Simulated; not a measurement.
# Rb2PtCl6, a composed functional: a self-consistent calculation at fixed positions

Program: an electronic-structure code (development build), plane waves with its own PAW datasets. The cell is strained, with displaced atoms. It was generated, and needn't be a real material.

## Input

Lengths are in Å, energies in eV and positions fractional. Keys for the starting density, mixing and convergence are left out.

```yaml
crystal:
  lattice:
    - [0.002843, 4.996242, 4.863366]
    - [5.13955, 0.062669, 4.803539]
    - [5.141469, 4.938335, 0.06075]
  atoms:
    - { symbol: Rb, position: [0.209493, 0.272043, 0.238574] }
    - { symbol: Rb, position: [0.770459, 0.744577, 0.710532] }
    - { symbol: Pt, position: [0.021846, 0.00564, 0.971376] }
    - { symbol: Cl, position: [0.752995, 0.283696, 0.212025] }
    - { symbol: Cl, position: [0.254056, 0.74341, 0.255301] }
    - { symbol: Cl, position: [0.249587, 0.775668, 0.758135] }
    - { symbol: Cl, position: [0.754365, 0.261148, 0.760863] }
    - { symbol: Cl, position: [0.23826, 0.255772, 0.733854] }
    - { symbol: Cl, position: [0.789435, 0.735758, 0.231701] }
kpoints:
  mp_grid: { grid: [3, 3, 3], shift: [0.5, 0.0, 0.0] }
magnetization:
  spin_polarized: false
scf:
  occupations: { method: methfessel_paxton, width: 0.095 }
  lower_state_search: "off"
hamiltonian:
  pseudopotentials: { kind: paw }
  xc: { exchange: r2scan, correlation: pbesol }
basis:
  ecutwfc: 500
```

## Result

- Free energy: -25651.5259 eV per cell, -2850.1695 eV per atom (its zero depends on the PAW datasets)
- Energy extrapolated to zero smearing: -25651.5259 eV per cell
- Valence electrons: 78
- k-points at the start of the run: 14
- Spin: not polarised

Electrons near each atom are the smooth valence density's integral over a sphere (radii in Å: Rb 1.40, Pt 1.40, Cl 1.28). The spheres may overlap, only waves up to 11 Å⁻¹ are summed, and the values aren't ionic charges.

| Atom | Electrons |
|---|---|
| Rb 1 | 7.47 |
| Rb 2 | 7.46 |
| Pt 3 | 16.91 |
| Cl 4 | 6.16 |
| Cl 5 | 6.17 |
| Cl 6 | 6.27 |
| Cl 7 | 6.22 |
| Cl 8 | 6.32 |
| Cl 9 | 6.24 |

Long-wave Fourier components of the smooth valence density, as its integral over the cell times exp(-iG·r), in electrons:

| h k l | d, Å | Re | Im |
|---|---|---|---|
| 1 1 1 | 5.771 | 18.3 | -0.16 |
| 1 0 0 | 5.766 | 19.8 | -2.01 |
| 0 0 1 | 5.672 | 15.8 | 2.54 |
| 0 1 0 | 5.669 | 12.4 | -0.45 |
| 0 1 1 | 5.139 | 12.7 | 2.54 |
| 1 0 1 | 4.935 | 12.6 | -0.21 |
| 1 1 0 | 4.802 | 12.0 | -4.47 |
| 1 1 2 | 3.561 | 13.0 | 8.17 |
| 1 -1 0 | 3.558 | 12.9 | -2.53 |
| 1 2 1 | 3.509 | 13.5 | 1.74 |
| 1 0 -1 | 3.508 | 12.8 | -2.03 |
| 2 1 1 | 3.485 | 13.0 | 1.09 |
| 0 1 -1 | 3.400 | 12.2 | -6.41 |
| 1 2 2 | 3.076 | 9.06 | 1.50 |

This state isn't known to be the ground state.
